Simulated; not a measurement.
# O, r2SCAN: a self-consistent calculation at fixed positions

Program: an electronic-structure code (development build), plane waves with its own PAW datasets. The system is an isolated atom, molecule or cluster in a periodic box.

## Input

Lengths are in Å, energies in eV and positions fractional. Keys for the starting density, mixing and convergence are left out.

```yaml
crystal:
  lattice:
    - [9.161844, 0.0, 0.0]
    - [0.0, 10.27012, 0.0]
    - [0.0, 0.0, 10.201189]
  atoms:
    - { symbol: O, position: [0.363971, 0.096679, 0.259719] }
kpoints:
  mp_grid: { grid: [1, 1, 1], shift: [0.0, 0.0, 0.0] }
magnetization:
  spin_polarized: false
scf:
  occupations: { method: gaussian, width: 0.024 }
  lower_state_search: "off"
hamiltonian:
  pseudopotentials: { kind: paw }
  xc: r2scan
basis:
  ecutwfc: 500
```

## Result

- Free energy: -560.2993 eV per cell, -560.2993 eV per atom (its zero depends on the PAW datasets)
- Energy extrapolated to zero smearing: -560.2808 eV per cell
- Valence electrons: 6
- k-points at the start of the run: 1
- Spin: not polarised

Electrons near each atom are the smooth valence density's integral over a sphere (radii in Å: O 0.95). The spheres may overlap, only waves up to 11 Å⁻¹ are summed, and the values aren't ionic charges.

| Atom | Electrons |
|---|---|
| O 1 | 5.02 |

Long-wave Fourier components of the smooth valence density, as its integral over the cell times exp(-iG·r), in electrons:

| h k l | d, Å | Re | Im |
|---|---|---|---|
| 0 1 0 | 10.270 | 4.76 | -3.31 |
| 0 0 1 | 10.201 | -0.35 | -5.79 |
| 1 0 0 | 9.162 | -3.78 | -4.34 |
| 0 1 1 | 7.238 | -3.48 | -4.41 |
| 0 1 -1 | 7.238 | 2.92 | 4.80 |
| 1 1 0 | 6.837 | -5.40 | -1.36 |
| 1 -1 0 | 6.837 | -0.60 | -5.54 |
| 1 0 1 | 6.816 | -3.97 | 3.90 |
| 1 0 -1 | 6.816 | 4.41 | -3.39 |
| 1 1 1 | 5.679 | -1.00 | 5.30 |
| 1 1 -1 | 5.679 | 1.64 | -5.14 |
| 1 -1 1 | 5.679 | -5.31 | 0.91 |
| 1 -1 -1 | 5.679 | 5.39 | -0.26 |
| 0 2 0 | 5.135 | 1.83 | -4.94 |

This state isn't known to be the ground state.
